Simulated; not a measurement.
# InTl, r2SCAN: a self-consistent calculation at fixed positions

Program: an electronic-structure code (development build), plane waves with its own PAW datasets. The cell is a known structure type with other elements put in, at an estimated volume. It was generated, and needn't be a real material.

## Input

Lengths are in Å, energies in eV and positions fractional. Keys for the starting density, mixing and convergence are left out.

```yaml
crystal:
  lattice:
    - [0.0, 3.140013, 3.140013]
    - [3.140013, 0.0, 3.140013]
    - [3.140013, 3.140013, 0.0]
  atoms:
    - { symbol: In, position: [0.0, 0.0, 0.0] }
    - { symbol: Tl, position: [0.5, 0.5, 0.5] }
kpoints:
  mp_grid: { grid: [5, 5, 5], shift: [0.0, 0.0, 0.0] }
magnetization:
  spin_polarized: false
scf:
  occupations: { method: fermi_dirac }
  lower_state_search: "off"
hamiltonian:
  pseudopotentials: { kind: paw }
  xc: r2scan
basis:
  ecutwfc: 500
```

## Result

- Free energy: -17070.2400 eV per cell, -8535.1200 eV per atom (its zero depends on the PAW datasets)
- Energy extrapolated to zero smearing: -17070.2319 eV per cell
- Valence electrons: 26
- k-points at the start of the run: 10
- Spin: not polarised

Electrons near each atom are the smooth valence density's integral over a sphere (radii in Å: In 1.40, Tl 1.40). The spheres may overlap, only waves up to 11 Å⁻¹ are summed, and the values aren't ionic charges.

| Atom | Electrons |
|---|---|
| In 1 | 11.36 |
| Tl 2 | 11.29 |

Long-wave Fourier components of the smooth valence density, as its integral over the cell times exp(-iG·r), in electrons:

| h k l | d, Å | Re | Im |
|---|---|---|---|
| 0 0 1 | 3.626 | 0.47 | 0.00 |
| 0 1 0 | 3.626 | 0.47 | 0.00 |
| 1 0 0 | 3.626 | 0.47 | 0.00 |
| 1 1 1 | 3.626 | 0.47 | 0.00 |
| 0 1 1 | 3.140 | 15.0 | 0.00 |
| 1 0 1 | 3.140 | 15.0 | 0.00 |
| 1 1 0 | 3.140 | 15.0 | 0.00 |
| 0 1 -1 | 2.220 | 10.1 | 0.00 |
| 1 0 -1 | 2.220 | 10.1 | 0.00 |
| 1 1 2 | 2.220 | 10.1 | 0.00 |
| 1 -1 0 | 2.220 | 10.1 | 0.00 |
| 1 2 1 | 2.220 | 10.1 | 0.00 |
| 2 1 1 | 2.220 | 10.1 | 0.00 |
| 0 1 2 | 1.893 | 0.97 | 0.00 |

This state isn't known to be the ground state.
